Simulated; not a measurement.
# Cd2Se4Rb4, PBE: a self-consistent calculation at fixed positions

Program: an electronic-structure code (development build), plane waves with its own PAW datasets. The cell is disordered. It was generated, and needn't be a real material.

## Input

Lengths are in Å, energies in eV and positions fractional. Keys for the starting density, mixing and convergence are left out.

```yaml
crystal:
  lattice:
    - [7.718188, -0.895244, -1.284137]
    - [-0.73887, 7.011146, -0.106713]
    - [0.60775, 0.618712, 7.405047]
  atoms:
    - { symbol: Cd, position: [0.629073, 0.279124, 0.487373] }
    - { symbol: Cd, position: [0.321572, 0.169065, 0.756488] }
    - { symbol: Se, position: [0.454043, 0.333728, 0.103868] }
    - { symbol: Se, position: [0.962986, 0.235542, 0.686718] }
    - { symbol: Se, position: [0.64616, 0.043934, 0.164844] }
    - { symbol: Se, position: [0.686013, 0.665116, 0.205696] }
    - { symbol: Rb, position: [0.247207, 0.93645, 0.336739] }
    - { symbol: Rb, position: [0.271168, 0.653443, 0.824318] }
    - { symbol: Rb, position: [0.009341, 0.390226, 0.242818] }
    - { symbol: Rb, position: [0.760572, 0.756801, 0.656673] }
kpoints:
  mp_grid: { grid: [3, 3, 3], shift: [0.5, 0.0, 0.0] }
magnetization:
  spin_polarized: false
scf:
  occupations: { method: fermi_dirac }
  lower_state_search: "off"
hamiltonian:
  pseudopotentials: { kind: paw }
  xc: pbe
basis:
  ecutwfc: 420
```

## Result

- Free energy: -51458.8866 eV per cell, -5145.8887 eV per atom (its zero depends on the PAW datasets)
- Energy extrapolated to zero smearing: -51458.8260 eV per cell
- Valence electrons: 140
- k-points at the start of the run: 14
- Spin: not polarised

Electrons near each atom are the smooth valence density's integral over a sphere (radii in Å: Cd 1.40, Se 1.40, Rb 1.40). The spheres may overlap, only waves up to 11 Å⁻¹ are summed, and the values aren't ionic charges.

| Atom | Electrons |
|---|---|
| Cd 1 | 18.59 |
| Cd 2 | 18.61 |
| Se 3 | 14.87 |
| Se 4 | 14.87 |
| Se 5 | 14.81 |
| Se 6 | 14.83 |
| Rb 7 | 7.45 |
| Rb 8 | 7.44 |
| Rb 9 | 7.46 |
| Rb 10 | 7.44 |

Long-wave Fourier components of the smooth valence density, as its integral over the cell times exp(-iG·r), in electrons:

| h k l | d, Å | Re | Im |
|---|---|---|---|
| 1 0 0 | 7.669 | -28.4 | 13.9 |
| 0 0 1 | 7.418 | -4.26 | -6.41 |
| 0 1 0 | 6.883 | 3.53 | -41.6 |
| 1 -1 0 | 5.755 | 5.20 | -14.8 |
| 1 0 -1 | 5.562 | -38.5 | -31.6 |
| 0 1 1 | 5.151 | 12.5 | 16.9 |
| 1 0 1 | 5.129 | 16.7 | 8.20 |
| 0 1 -1 | 4.947 | -18.2 | 4.57 |
| 1 -1 -1 | 4.771 | 16.9 | 2.64 |
| 1 1 0 | 4.661 | -11.6 | 4.10 |
| 1 -1 1 | 4.352 | 7.93 | 15.1 |
| 1 1 -1 | 3.986 | -23.6 | 13.4 |
| 1 1 1 | 3.908 | -3.12 | 11.3 |
| 2 0 0 | 3.834 | -11.2 | -10.3 |

This state isn't known to be the ground state.
